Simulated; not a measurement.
# W2C4, a composed functional: a self-consistent calculation at fixed positions

Program: an electronic-structure code (development build), plane waves with its own PAW datasets. The cell is a known structure type with other elements put in, at an estimated volume. It was generated, and needn't be a real material.

## Input

Lengths are in Å, energies in eV and positions fractional. Keys for the starting density, mixing and convergence are left out.

```yaml
crystal:
  lattice:
    - [1.257225, 2.177577, 0.0]
    - [-1.257225, 2.177577, 0.0]
    - [0.0, 0.0, 9.826708]
  atoms:
    - { symbol: W, position: [0.33333, 0.33334, 0.25] }
    - { symbol: W, position: [0.66666, 0.66667, 0.75] }
    - { symbol: C, position: [0.33333, 0.33334, 0.6225] }
    - { symbol: C, position: [0.66666, 0.66667, 0.1225] }
    - { symbol: C, position: [0.33333, 0.33334, 0.8775] }
    - { symbol: C, position: [0.66667, 0.66667, 0.3775] }
kpoints:
  mp_grid: { grid: [8, 8, 2], shift: [0.0, 0.0, 0.5] }
magnetization:
  spin_polarized: false
scf:
  occupations: { method: fermi_dirac, width: 0.0462 }
  lower_state_search: "off"
hamiltonian:
  pseudopotentials: { kind: paw }
  xc: { exchange: r2scan, correlation: pbe }
basis:
  ecutwfc: 500
```

## Result

- Free energy: -21775.3778 eV per cell, -3629.2296 eV per atom (its zero depends on the PAW datasets)
- Energy extrapolated to zero smearing: -21775.3601 eV per cell
- Valence electrons: 44
- k-points at the start of the run: 10
- Spin: not polarised

Electrons near each atom are the smooth valence density's integral over a sphere (radii in Å: W 1.40, C 1.06). The spheres may overlap, only waves up to 11 Å⁻¹ are summed, and the values aren't ionic charges.

| Atom | Electrons |
|---|---|
| W 1 | 15.17 |
| W 2 | 15.17 |
| C 3 | 4.19 |
| C 4 | 4.19 |
| C 5 | 4.19 |
| C 6 | 4.19 |

Long-wave Fourier components of the smooth valence density, as its integral over the cell times exp(-iG·r), in electrons:

| h k l | d, Å | Re | Im |
|---|---|---|---|
| 0 0 2 | 4.913 | -21.2 | 0.00 |
| 0 0 4 | 2.457 | 4.22 | 0.00 |
| 1 1 0 | 2.178 | -7.65 | 0.00 |
| 0 1 0 | 2.178 | -7.65 | 0.00 |
| 1 0 0 | 2.178 | -7.65 | 0.00 |
| 1 1 1 | 2.126 | 4.41 | 0.00 |
| 1 1 -1 | 2.126 | -4.41 | 0.00 |
| 0 1 1 | 2.126 | -4.41 | 0.00 |
| 0 1 -1 | 2.126 | 4.41 | 0.00 |
| 1 0 1 | 2.126 | -4.41 | 0.00 |
| 1 0 -1 | 2.126 | 4.41 | 0.00 |
| 1 1 2 | 1.991 | 4.03 | 0.00 |
| 1 1 -2 | 1.991 | 4.03 | 0.00 |
| 0 1 2 | 1.991 | 4.03 | 0.00 |

This state isn't known to be the ground state.
